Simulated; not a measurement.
# Ag6S8P2, PBE: a self-consistent calculation at fixed positions

Program: an electronic-structure code (development build), plane waves with its own PAW datasets. The cell matches entry 1510028 of the Crystallography Open Database, at 0.980 times its volume per atom.

## Input

Lengths are in Å, energies in eV and positions fractional. Keys for the starting density, mixing and convergence are left out.

```yaml
crystal:
  lattice:
    - [7.595755, 0.0, 0.0]
    - [0.0, 6.812042, 0.0]
    - [0.0, 0.0, 6.462401]
  atoms:
    - { symbol: Ag, position: [0.0, 0.645, 0.1202] }
    - { symbol: Ag, position: [0.5, 0.355, 0.6202] }
    - { symbol: S, position: [0.0, 0.3068, 0.2818] }
    - { symbol: S, position: [0.5, 0.6932, 0.7818] }
    - { symbol: S, position: [0.0, 0.5781, 0.7234] }
    - { symbol: S, position: [0.5, 0.4219, 0.2234] }
    - { symbol: S, position: [0.7193, 0.8426, 0.1926] }
    - { symbol: S, position: [0.7807, 0.1574, 0.6926] }
    - { symbol: S, position: [0.2807, 0.8426, 0.1926] }
    - { symbol: S, position: [0.2193, 0.1574, 0.6926] }
    - { symbol: Ag, position: [0.72864, 0.20168, 0.07035] }
    - { symbol: Ag, position: [0.77136, 0.79832, 0.57035] }
    - { symbol: Ag, position: [0.27136, 0.20168, 0.07035] }
    - { symbol: Ag, position: [0.22864, 0.79832, 0.57035] }
    - { symbol: P, position: [0.0, 0.3052, 0.5958] }
    - { symbol: P, position: [0.5, 0.6948, 0.0958] }
kpoints:
  mp_grid: { grid: [3, 3, 3], shift: [0.0, 0.5, 0.0] }
magnetization:
  spin_polarized: false
scf:
  occupations: { method: fermi_dirac }
  lower_state_search: "off"
hamiltonian:
  pseudopotentials: { kind: paw }
  xc: pbe
basis:
  ecutwfc: 420
```

## Result

- Free energy: -54273.9373 eV per cell, -3392.1211 eV per atom (its zero depends on the PAW datasets)
- Energy extrapolated to zero smearing: -54273.9373 eV per cell
- Valence electrons: 172
- k-points at the start of the run: 8
- Spin: not polarised

Electrons near each atom are the smooth valence density's integral over a sphere (radii in Å: Ag 1.40, S 1.32, P 1.39). The spheres may overlap, only waves up to 11 Å⁻¹ are summed, and the values aren't ionic charges.

| Atom | Electrons |
|---|---|
| Ag 1 | 18.03 |
| Ag 2 | 18.03 |
| S 3 | 5.55 |
| S 4 | 5.55 |
| S 5 | 5.56 |
| S 6 | 5.56 |
| S 7 | 5.53 |
| S 8 | 5.53 |
| S 9 | 5.53 |
| S 10 | 5.53 |
| Ag 11 | 18.07 |
| Ag 12 | 18.07 |
| Ag 13 | 18.07 |
| Ag 14 | 18.07 |
| P 15 | 5.64 |
| P 16 | 5.64 |

Long-wave Fourier components of the smooth valence density, as its integral over the cell times exp(-iG·r), in electrons:

| h k l | d, Å | Re | Im |
|---|---|---|---|
| 0 1 0 | 6.812 | -4.64 | 0.00 |
| 1 1 0 | 5.071 | 0.00 | 20.6 |
| 1 -1 0 | 5.071 | 0.00 | -20.6 |
| 1 0 1 | 4.922 | 5.83 | -11.5 |
| 1 0 -1 | 4.922 | 5.83 | 11.5 |
| 0 1 1 | 4.688 | -3.89 | -25.6 |
| 0 1 -1 | 4.688 | 3.89 | -25.6 |
| 1 1 1 | 3.990 | -12.8 | 10.1 |
| 1 1 -1 | 3.990 | -12.8 | -10.1 |
| 1 -1 1 | 3.990 | -12.8 | 10.1 |
| 1 -1 -1 | 3.990 | -12.8 | -10.1 |
| 2 0 0 | 3.798 | -21.2 | 0.00 |
| 0 2 0 | 3.406 | -61.2 | 0.00 |
| 2 1 0 | 3.317 | -47.1 | 0.00 |

This state isn't known to be the ground state.
